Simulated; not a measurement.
# Ga2Nd, r2SCAN: a self-consistent calculation at fixed positions

Program: an electronic-structure code (development build), plane waves with its own PAW datasets. The cell is a known structure type with other elements put in, at an estimated volume. It was generated, and needn't be a real material.

## Input

Lengths are in Å, energies in eV and positions fractional. Keys for the starting density, mixing and convergence are left out.

```yaml
crystal:
  lattice:
    - [2.16362521, 3.74750453, 0.0]
    - [-2.16362521, 3.74750453, 0.0]
    - [0.0, 0.0, 4.22551655]
  atoms:
    - { symbol: Ga, position: [0.3333, 0.3334, 0.5] }
    - { symbol: Ga, position: [0.6666, 0.6667, 0.5] }
    - { symbol: Nd, position: [0.0, 0.0, 0.0] }
kpoints:
  mp_grid: { grid: [5, 5, 4], shift: [0.0, 0.0, 0.0] }
magnetization:
  spin_polarized: false
scf:
  occupations: { method: fermi_dirac }
  lower_state_search: standard
hamiltonian:
  pseudopotentials: { kind: paw }
  xc: r2scan
basis:
  ecutwfc: 500
```

## Result

- Free energy: -14925.1143 eV per cell, -4975.0381 eV per atom (its zero depends on the PAW datasets)
- Energy extrapolated to zero smearing: -14924.9243 eV per cell
- Valence electrons: 40
- k-points at the start of the run: 51 (the crystal's symmetry wasn't imposed)
- Spin: not polarised

Electrons near each atom are the smooth valence density's integral over a sphere (radii in Å: Ga 1.40, Nd 1.40). The spheres may overlap, only waves up to 11 Å⁻¹ are summed, and the values aren't ionic charges.

| Atom | Electrons |
|---|---|
| Ga 1 | 12.25 |
| Ga 2 | 12.25 |
| Nd 3 | 11.47 |

Long-wave Fourier components of the smooth valence density, as its integral over the cell times exp(-iG·r), in electrons:

| h k l | d, Å | Re | Im |
|---|---|---|---|
| 0 0 1 | 4.226 | -12.1 | 0.00 |
| 0 1 0 | 3.748 | -1.96 | 0.00 |
| 1 0 0 | 3.748 | -1.96 | 0.00 |
| 1 1 0 | 3.748 | -1.95 | 0.00 |
| 0 1 1 | 2.804 | 14.7 | 0.00 |
| 0 1 -1 | 2.804 | 14.7 | 0.00 |
| 1 0 1 | 2.804 | 14.7 | 0.00 |
| 1 0 -1 | 2.804 | 14.7 | 0.00 |
| 1 1 1 | 2.804 | 14.7 | 0.00 |
| 1 1 -1 | 2.804 | 14.7 | 0.00 |
| 1 -1 0 | 2.164 | 18.5 | 0.01 |
| 1 2 0 | 2.164 | 18.5 | 0.00 |
| 2 1 0 | 2.164 | 18.5 | 0.00 |
| 0 0 2 | 2.113 | 18.0 | 0.00 |

This state isn't known to be the ground state.
